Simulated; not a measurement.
# Cd6Cl12Sr2O6NH3, a composed functional: a self-consistent calculation at fixed positions

Program: an electronic-structure code (development build), plane waves with its own PAW datasets. The cell is a stack of two films. It was generated, and needn't be a real material.

## Input

Lengths are in Å, energies in eV and positions fractional. Keys for the starting density, mixing and convergence are left out.

```yaml
crystal:
  lattice:
    - [6.346901, 0.049104, -0.045176]
    - [0.029457, 3.681433, 0.103424]
    - [-0.177843, 0.678706, 24.591811]
  atoms:
    - { symbol: Cd, position: [0.631333, 0.677153, 0.0231] }
    - { symbol: Cd, position: [0.635439, 0.673726, 0.271973] }
    - { symbol: Cd, position: [0.632489, 0.674357, 0.520023] }
    - { symbol: Cd, position: [0.131091, 0.163938, 0.149076] }
    - { symbol: Cd, position: [0.132911, 0.162622, 0.397245] }
    - { symbol: Cd, position: [0.127668, 0.173205, 0.645753] }
    - { symbol: Cl, position: [0.938326, 0.667694, 0.098843] }
    - { symbol: Cl, position: [0.939256, 0.675731, 0.348382] }
    - { symbol: Cl, position: [0.942475, 0.67059, 0.595546] }
    - { symbol: Cl, position: [0.440137, 0.174974, 0.07424] }
    - { symbol: Cl, position: [0.438524, 0.176046, 0.321276] }
    - { symbol: Cl, position: [0.43318, 0.171226, 0.570791] }
    - { symbol: Cl, position: [0.325912, 0.669686, 0.198395] }
    - { symbol: Cl, position: [0.328009, 0.680488, 0.445994] }
    - { symbol: Cl, position: [0.330913, 0.66573, 0.694756] }
    - { symbol: Cl, position: [0.826182, 0.180658, 0.225303] }
    - { symbol: Cl, position: [0.827476, 0.17372, 0.471613] }
    - { symbol: Cl, position: [0.828909, 0.184988, 0.720627] }
    - { symbol: Sr, position: [0.104936, 0.401816, 0.886599] }
    - { symbol: Sr, position: [0.605134, 0.409067, 0.812931] }
    - { symbol: O, position: [0.79259, 0.396076, 0.962582] }
    - { symbol: O, position: [0.008204, 0.397472, 0.779501] }
    - { symbol: O, position: [0.505684, 0.389257, 0.920386] }
    - { symbol: "N", position: [0.611198, 0.39263, 0.963369] }
    - { symbol: O, position: [0.330288, 0.896145, 0.840885] }
    - { symbol: O, position: [0.157093, 0.894286, 0.961333] }
    - { symbol: O, position: [0.830246, 0.888535, 0.862646] }
    - { symbol: H, position: [0.270773, 0.898164, 0.806077] }
    - { symbol: H, position: [0.302631, 0.896677, 0.962646] }
    - { symbol: H, position: [0.760953, 0.89653, 0.892532] }
kpoints:
  mp_grid: { grid: [3, 5, 1], shift: [0.0, 0.0, 0.0] }
magnetization:
  spin_polarized: false
scf:
  occupations: { method: fermi_dirac, width: 0.1078 }
  lower_state_search: "off"
hamiltonian:
  pseudopotentials: { kind: paw }
  xc: { exchange: r2scan, correlation: pbe }
basis:
  ecutwfc: 500
```

## Result

- Free energy: -73585.0447 eV per cell, -2452.8348 eV per atom (its zero depends on the PAW datasets)
- Energy extrapolated to zero smearing: -73585.0361 eV per cell
- Valence electrons: 268
- k-points at the start of the run: 8
- Spin: not polarised

Electrons near each atom are the smooth valence density's integral over a sphere (radii in Å: Cd 1.40, Cl 1.28, Sr 1.40, O 0.95, N 1.02, H 0.66). The spheres may overlap, only waves up to 11 Å⁻¹ are summed, and the values aren't ionic charges.

| Atom | Electrons |
|---|---|
| Cd 1 | 19.02 |
| Cd 2 | 18.66 |
| Cd 3 | 18.62 |
| Cd 4 | 18.64 |
| Cd 5 | 18.67 |
| Cd 6 | 18.66 |
| Cl 7 | 6.30 |
| Cl 8 | 6.32 |
| Cl 9 | 6.32 |
| Cl 10 | 6.29 |
| Cl 11 | 6.30 |
| Cl 12 | 6.29 |
| Cl 13 | 6.32 |
| Cl 14 | 6.33 |
| Cl 15 | 6.28 |
| Cl 16 | 6.32 |
| Cl 17 | 6.31 |
| Cl 18 | 6.14 |
| Sr 19 | 8.06 |
| Sr 20 | 8.02 |
| O 21 | 6.27 |
| O 22 | 5.38 |
| O 23 | 6.02 |
| N 24 | 6.73 |
| O 25 | 5.92 |
| O 26 | 5.86 |
| O 27 | 5.99 |
| H 28 | 1.17 |
| H 29 | 1.21 |
| H 30 | 1.40 |

Long-wave Fourier components of the smooth valence density, as its integral over the cell times exp(-iG·r), in electrons:

| h k l | d, Å | Re | Im |
|---|---|---|---|
| 0 0 1 | 24.561 | 3.37 | -8.38 |
| 0 0 2 | 12.280 | 12.3 | 2.32 |
| 0 0 3 | 8.187 | 2.47 | 11.8 |
| 1 0 0 | 6.346 | 1.90 | 2.48 |
| 1 0 -1 | 6.167 | -12.9 | 2.90 |
| 0 0 4 | 6.140 | -5.98 | 3.32 |
| 1 0 1 | 6.122 | -5.97 | 16.9 |
| 1 0 -2 | 5.672 | -7.56 | 23.3 |
| 1 0 2 | 5.603 | -28.4 | 6.22 |
| 1 0 -3 | 5.052 | 20.7 | 22.3 |
| 1 0 3 | 4.979 | -22.6 | -21.4 |
| 0 0 5 | 4.912 | 4.01 | -9.30 |
| 1 0 -4 | 4.446 | -98.9 | 30.5 |
| 1 0 4 | 4.380 | -18.2 | 105 |

This state isn't known to be the ground state.
